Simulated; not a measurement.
# Se4B2, r2SCAN with spin-orbit coupling: a self-consistent calculation at fixed positions

Program: an electronic-structure code (development build), plane waves with its own PAW datasets. The cell is a known structure type with other elements put in, then strained and with its atoms displaced. It was generated, and needn't be a real material.

## Input

Lengths are in Å, energies in eV and positions fractional. Keys for the starting density, mixing and convergence are left out.

```yaml
crystal:
  lattice:
    - [5.644406, 0.043328, 0.106852]
    - [0.047348, 5.975001, 0.000993]
    - [0.070818, 0.000602, 3.599427]
  atoms:
    - { symbol: Se, position: [0.267289, 0.339949, 0.990769] }
    - { symbol: Se, position: [0.729887, 0.652006, 0.018993] }
    - { symbol: Se, position: [0.773098, 0.151619, 0.487956] }
    - { symbol: Se, position: [0.278719, 0.846044, 0.452028] }
    - { symbol: B, position: [0.984267, 0.985209, 0.943359] }
    - { symbol: B, position: [0.482273, 0.515851, 0.560481] }
kpoints:
  mp_grid: { grid: [3, 3, 5], shift: [0.0, 0.5, 0.0] }
magnetization:
  noncollinear: true
  spin_orbit: true
scf:
  occupations: { method: cold, width: 0.0134 }
hamiltonian:
  pseudopotentials: { kind: paw_fr }
  xc: r2scan
basis:
  ecutwfc: 500
```

## Result

- Free energy: -22207.2199 eV per cell, -3701.2033 eV per atom (its zero depends on the PAW datasets)
- Energy extrapolated to zero smearing: -22207.2200 eV per cell
- Valence electrons: 70
- k-points at the start of the run: 23
- Spin: spinor wavefunctions, with every site's spin moment under 0.01 μB

Electrons near each atom are the smooth valence density's integral over a sphere (radii in Å: Se 1.40, B 1.15). The spheres may overlap, only waves up to 11 Å⁻¹ are summed, and the values aren't ionic charges.

| Atom | Electrons |
|---|---|
| Se 1 | 14.82 |
| Se 2 | 14.78 |
| Se 3 | 14.79 |
| Se 4 | 14.77 |
| B 5 | 2.19 |
| B 6 | 2.31 |

Long-wave Fourier components of the smooth valence density, as its integral over the cell times exp(-iG·r), in electrons:

| h k l | d, Å | Re | Im |
|---|---|---|---|
| 0 1 0 | 5.974 | 0.47 | 0.15 |
| 1 0 0 | 5.641 | -3.79 | -0.01 |
| 1 1 0 | 4.134 | 4.54 | -3.44 |
| 1 -1 0 | 4.070 | 5.31 | 3.61 |
| 0 0 1 | 3.597 | 0.49 | -4.04 |
| 1 0 1 | 3.088 | -0.37 | 0.14 |
| 0 1 -1 | 3.082 | -25.8 | 1.89 |
| 0 1 1 | 3.082 | -18.7 | -2.04 |
| 0 2 0 | 2.987 | -13.1 | -0.53 |
| 1 0 -1 | 2.981 | 0.40 | -0.89 |
| 2 0 0 | 2.820 | -37.7 | 6.79 |
| 1 1 1 | 2.752 | -34.5 | 0.29 |
| 1 -1 1 | 2.734 | 32.6 | 0.00 |
| 1 1 -1 | 2.677 | -27.9 | 3.51 |

This state isn't known to be the ground state.
